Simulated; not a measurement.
# Sn3Ga3Er3, a composed functional: a self-consistent calculation at fixed positions

Program: an electronic-structure code (development build), plane waves with its own PAW datasets. The cell is a known structure type with other elements put in, at an estimated volume. It was generated, and needn't be a real material.

## Input

Lengths are in Å, energies in eV and positions fractional. Keys for the starting density, mixing and convergence are left out.

```yaml
crystal:
  lattice:
    - [7.722478, 0.0, 0.0]
    - [-3.861239, 6.687863, 0.0]
    - [0.0, 0.0, 3.81521]
  atoms:
    - { symbol: Sn, position: [0.2642, 0.0, 0.5] }
    - { symbol: Sn, position: [0.7358, 0.7358, 0.5] }
    - { symbol: Sn, position: [0.0, 0.2642, 0.5] }
    - { symbol: Ga, position: [0.6667, 0.3333, 0.5] }
    - { symbol: Ga, position: [0.3333, 0.6667, 0.5] }
    - { symbol: Er, position: [0.59722, 0.0, 0.0] }
    - { symbol: Er, position: [0.40278, 0.40278, 0.0] }
    - { symbol: Er, position: [0.0, 0.59722, 0.0] }
    - { symbol: Ga, position: [0.0, 0.0, 0.0] }
kpoints:
  mp_grid: { grid: [3, 3, 5], shift: [0.0, 0.0, 0.5] }
magnetization:
  spin_polarized: false
scf:
  occupations: { method: fermi_dirac }
  lower_state_search: standard
hamiltonian:
  pseudopotentials: { kind: paw }
  xc: { exchange: r2scan, correlation: pbesol }
basis:
  ecutwfc: 500
```

## Result

- Free energy: -65857.0181 eV per cell, -7317.4465 eV per atom (its zero depends on the PAW datasets)
- Energy extrapolated to zero smearing: -65856.4572 eV per cell
- Valence electrons: 147
- k-points at the start of the run: 23 (the crystal's symmetry wasn't imposed)
- Spin: not polarised

Electrons near each atom are the smooth valence density's integral over a sphere (radii in Å: Sn 1.40, Ga 1.40, Er 1.40). The spheres may overlap, only waves up to 11 Å⁻¹ are summed, and the values aren't ionic charges.

| Atom | Electrons |
|---|---|
| Sn 1 | 12.36 |
| Sn 2 | 12.36 |
| Sn 3 | 12.36 |
| Ga 4 | 12.16 |
| Ga 5 | 12.16 |
| Er 6 | 20.03 |
| Er 7 | 20.03 |
| Er 8 | 20.03 |
| Ga 9 | 12.23 |

Long-wave Fourier components of the smooth valence density, as its integral over the cell times exp(-iG·r), in electrons:

| h k l | d, Å | Re | Im |
|---|---|---|---|
| 0 1 0 | 6.688 | -2.60 | 0.00 |
| 1 0 0 | 6.688 | -2.60 | 0.00 |
| 1 -1 0 | 6.688 | -2.61 | 0.00 |
| 1 1 0 | 3.861 | -2.09 | 13.4 |
| 1 -2 0 | 3.861 | -2.09 | 13.4 |
| 2 -1 0 | 3.861 | -2.09 | -13.4 |
| 0 0 1 | 3.815 | 10.3 | -0.01 |
| 0 2 0 | 3.344 | 17.4 | 0.00 |
| 2 0 0 | 3.344 | 17.4 | 0.00 |
| 2 -2 0 | 3.344 | 17.4 | 0.00 |
| 0 1 1 | 3.314 | 1.98 | 0.00 |
| 0 1 -1 | 3.314 | 1.98 | 0.00 |
| 1 0 1 | 3.314 | 1.98 | 0.00 |
| 1 0 -1 | 3.314 | 1.98 | 0.00 |

This state isn't known to be the ground state.
